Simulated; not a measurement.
# SbNi3, HSE06: a self-consistent calculation at fixed positions

Program: an electronic-structure code (development build), plane waves with its own PAW datasets. The cell is a known structure type with other elements put in, at an estimated volume. It was generated, and needn't be a real material.

## Input

Lengths are in Å, energies in eV and positions fractional. Keys for the starting density, mixing and convergence are left out.

```yaml
crystal:
  lattice:
    - [2.63160246, 0.0, 0.0]
    - [0.0, 4.2238615, 0.0]
    - [0.0, 0.0, 4.56156062]
  atoms:
    - { symbol: Sb, position: [0.0, 0.0, 0.97512], spin: 0.0 }
    - { symbol: Ni, position: [0.5, 0.0, 0.5], spin: 2.0 }
    - { symbol: Ni, position: [0.0, 0.5, 0.64808], spin: -2.0 }
    - { symbol: Ni, position: [0.5, 0.5, 0.16016], spin: 2.0 }
kpoints:
  mp_grid: { grid: [7, 4, 4], shift: [0, 0, 0] }
magnetization:
  spin_polarized: true
scf:
  occupations: { method: fermi_dirac }
hamiltonian:
  pseudopotentials: { kind: paw }
  xc: hse06
basis:
  ecutwfc: 420
```

## Result

- Free energy: -24001.3751 eV per cell, -6000.3438 eV per atom (its zero depends on the PAW datasets)
- Energy extrapolated to zero smearing: -24001.3572 eV per cell
- Valence electrons: 69
- k-points at the start of the run: 36
- Spin: collinear
- Total spin moment of the cell: about -0.8 μB

Electrons near each atom are the smooth valence density's integral over a sphere (radii in Å: Sb 1.40, Ni 1.38). The spheres may overlap, only waves up to 11 Å⁻¹ are summed, and the values aren't ionic charges. The spin moments are the program's own, from other spheres that don't overlap.

| Atom | Electrons | Spin moment, μB |
|---|---|---|
| Sb 1 | 13.61 | 0.00 |
| Ni 2 | 18.01 | 0.13 |
| Ni 3 | 17.78 | -0.79 |
| Ni 4 | 17.97 | -0.26 |

Long-wave Fourier components of the smooth valence density, as its integral over the cell times exp(-iG·r), in electrons:

| h k l | d, Å | Re | Im |
|---|---|---|---|
| 0 0 1 | 4.562 | -5.47 | 1.09 |
| 0 1 0 | 4.224 | -4.39 | 0.00 |
| 0 1 1 | 3.099 | -4.13 | 2.08 |
| 0 1 -1 | 3.099 | -4.13 | -2.08 |
| 1 0 0 | 2.632 | -4.95 | 0.00 |
| 0 0 2 | 2.281 | 9.83 | -19.6 |
| 1 0 1 | 2.280 | 5.20 | 20.2 |
| 1 0 -1 | 2.280 | 5.20 | -20.2 |
| 1 1 0 | 2.234 | -4.81 | 0.00 |
| 1 -1 0 | 2.234 | -4.81 | 0.00 |
| 0 2 0 | 2.112 | 39.1 | 0.00 |
| 0 1 2 | 2.007 | 23.7 | 21.4 |
| 0 1 -2 | 2.007 | 23.7 | -21.4 |
| 1 1 1 | 2.006 | 28.3 | -16.5 |

This state isn't known to be the ground state.
